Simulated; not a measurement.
# O3CoNd, HSE06: a self-consistent calculation at fixed positions

Program: an electronic-structure code (development build), plane waves with its own PAW datasets. The cell matches entry 4124854 of the Crystallography Open Database, at 1.018 times its volume per atom.

## Input

Lengths are in Å, energies in eV and positions fractional. Keys for the starting density, mixing and convergence are left out.

```yaml
crystal:
  lattice:
    - [3.7931, 0.0, 0.0]
    - [0.0, 3.7931, 0.0]
    - [0.0, 0.0, 3.7931]
  atoms:
    - { symbol: O, position: [0.5, 0.5, 0.0] }
    - { symbol: O, position: [0.0, 0.5, 0.5] }
    - { symbol: O, position: [0.5, 0.0, 0.5] }
    - { symbol: Co, position: [0.5, 0.5, 0.5], spin: 3.0 }
    - { symbol: Nd, position: [0.0, 0.0, 0.0], spin: -3.0 }
kpoints:
  mp_grid: { grid: [5, 5, 5], shift: [0, 0, 0] }
magnetization:
  spin_polarized: true
scf:
  occupations: { method: fermi_dirac, width: 0.0113 }
hamiltonian:
  pseudopotentials: { kind: paw }
  xc: hse06
basis:
  ecutwfc: 420
```

## Result

- Free energy: -14163.8868 eV per cell, -2832.7774 eV per atom (its zero depends on the PAW datasets)
- Energy extrapolated to zero smearing: -14163.8868 eV per cell
- Valence electrons: 49
- k-points at the start of the run: 10
- Spin: collinear
- Total spin moment of the cell: about -3.0 μB

Electrons near each atom are the smooth valence density's integral over a sphere (radii in Å: O 0.95, Co 1.39, Nd 1.40). The spheres may overlap, only waves up to 11 Å⁻¹ are summed, and the values aren't ionic charges. The spin moments are the program's own, from other spheres that don't overlap.

| Atom | Electrons | Spin moment, μB |
|---|---|---|
| O 1 | 5.76 | 0.01 |
| O 2 | 5.76 | 0.01 |
| O 3 | 5.76 | 0.01 |
| Co 4 | 17.98 | 0.00 |
| Nd 5 | 11.30 | -2.97 |

Long-wave Fourier components of the smooth valence density, as the integral over the cell of the density times exp(-iG·r), in electrons:

| h k l | d, Å | Re | Im |
|---|---|---|---|
| 0 0 1 | 3.793 | -10.5 | 0.00 |
| 0 1 0 | 3.793 | -10.5 | 0.00 |
| 1 0 0 | 3.793 | -10.5 | 0.00 |
| 0 1 1 | 2.682 | 13.0 | 0.00 |
| 0 1 -1 | 2.682 | 13.0 | 0.00 |
| 1 0 1 | 2.682 | 13.0 | 0.00 |
| 1 0 -1 | 2.682 | 13.0 | 0.00 |
| 1 1 0 | 2.682 | 13.0 | 0.00 |
| 1 -1 0 | 2.682 | 13.0 | 0.00 |
| 1 1 1 | 2.190 | 3.92 | 0.00 |
| 1 1 -1 | 2.190 | 3.92 | 0.00 |
| 1 -1 1 | 2.190 | 3.92 | 0.00 |
| 1 -1 -1 | 2.190 | 3.92 | 0.00 |
| 0 0 2 | 1.897 | 20.1 | 0.00 |

This state isn't known to be the ground state. A hybrid can settle in a wrong state on a partly filled d or f shell, so these values are doubtful.
